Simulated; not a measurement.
# La2Fe2O2As2, r2SCAN +U: a self-consistent calculation at fixed positions

Program: an electronic-structure code (development build), plane waves with its own PAW datasets. The cell is a known structure type with other elements put in, then strained and with its atoms displaced. It was generated, and needn't be a real material.

## Input

Lengths are in Å, energies in eV and positions fractional. Keys for the starting density, mixing and convergence are left out.

```yaml
crystal:
  lattice:
    - [4.04197, -0.02192, 0.020619]
    - [-0.02192, 3.908521, -0.029692]
    - [0.044472, -0.06404, 8.492611]
  atoms:
    - { symbol: La, position: [0.239013, 0.26955, 0.142023], spin: 0.0 }
    - { symbol: La, position: [0.755268, 0.750155, 0.86674], spin: 0.0 }
    - { symbol: Fe, position: [0.752206, 0.253184, 0.507599], spin: 4.0 }
    - { symbol: Fe, position: [0.239264, 0.743271, 0.49414], spin: 4.0 }
    - { symbol: O, position: [0.741084, 0.234148, 0.998465], spin: 0.0 }
    - { symbol: O, position: [0.264345, 0.759067, 0.013406], spin: 0.0 }
    - { symbol: As, position: [0.24186, 0.272059, 0.659849], spin: 0.0 }
    - { symbol: As, position: [0.74529, 0.720144, 0.338256], spin: 0.0 }
kpoints:
  mp_grid: { grid: [5, 5, 2], shift: [0.0, 0.0, 0.5] }
magnetization:
  spin_polarized: true
scf:
  occupations: { method: fermi_dirac }
hamiltonian:
  pseudopotentials: { kind: paw }
  xc: r2scan
  hubbard:
    projectors: all-electron-ortho-atomic
    sites: [{ species: Fe, l: d, u: 7.21, j: 0.63 }]
    double_counting: amf
basis:
  ecutwfc: 500
```

## Result

- Free energy: -32386.4208 eV per cell, -4048.3026 eV per atom (its zero depends on the PAW datasets)
- Energy extrapolated to zero smearing: -32386.4207 eV per cell
- Valence electrons: 96
- k-points at the start of the run: 25
- Spin: collinear
- Total spin moment of the cell: about 0.0 μB

Electrons near each atom are the smooth valence density's integral over a sphere (radii in Å: La 1.40, Fe 1.40, O 0.95, As 1.40). The spheres may overlap, only waves up to 11 Å⁻¹ are summed, and the values aren't ionic charges. The spin moments are the program's own, from other spheres that don't overlap.

| Atom | Electrons | Spin moment, μB |
|---|---|---|
| La 1 | 8.41 | 0.00 |
| La 2 | 8.39 | 0.00 |
| Fe 3 | 15.59 | 0.02 |
| Fe 4 | 15.59 | -0.02 |
| O 5 | 5.82 | 0.00 |
| O 6 | 5.82 | 0.00 |
| As 7 | 14.61 | -0.01 |
| As 8 | 14.61 | 0.01 |

Long-wave Fourier components of the smooth valence density, as its integral over the cell times exp(-iG·r), in electrons:

| h k l | d, Å | Re | Im |
|---|---|---|---|
| 0 0 1 | 8.492 | -21.4 | -0.71 |
| 0 0 2 | 4.246 | 24.2 | -1.10 |
| 1 0 0 | 4.042 | 1.18 | 0.06 |
| 0 1 0 | 3.908 | -4.56 | -0.05 |
| 1 0 1 | 3.664 | 8.15 | 0.99 |
| 1 0 -1 | 3.635 | -11.2 | -0.30 |
| 0 1 -1 | 3.571 | -9.39 | -0.57 |
| 0 1 1 | 3.530 | 15.6 | 1.35 |
| 1 0 2 | 2.942 | -24.7 | -0.47 |
| 1 0 -2 | 2.913 | 24.6 | 1.04 |
| 0 1 -2 | 2.897 | 27.7 | 0.21 |
| 0 1 2 | 2.854 | -24.3 | 0.18 |
| 0 0 3 | 2.830 | 0.08 | 0.25 |
| 1 -1 0 | 2.825 | -4.32 | 0.87 |

This state isn't known to be the ground state.
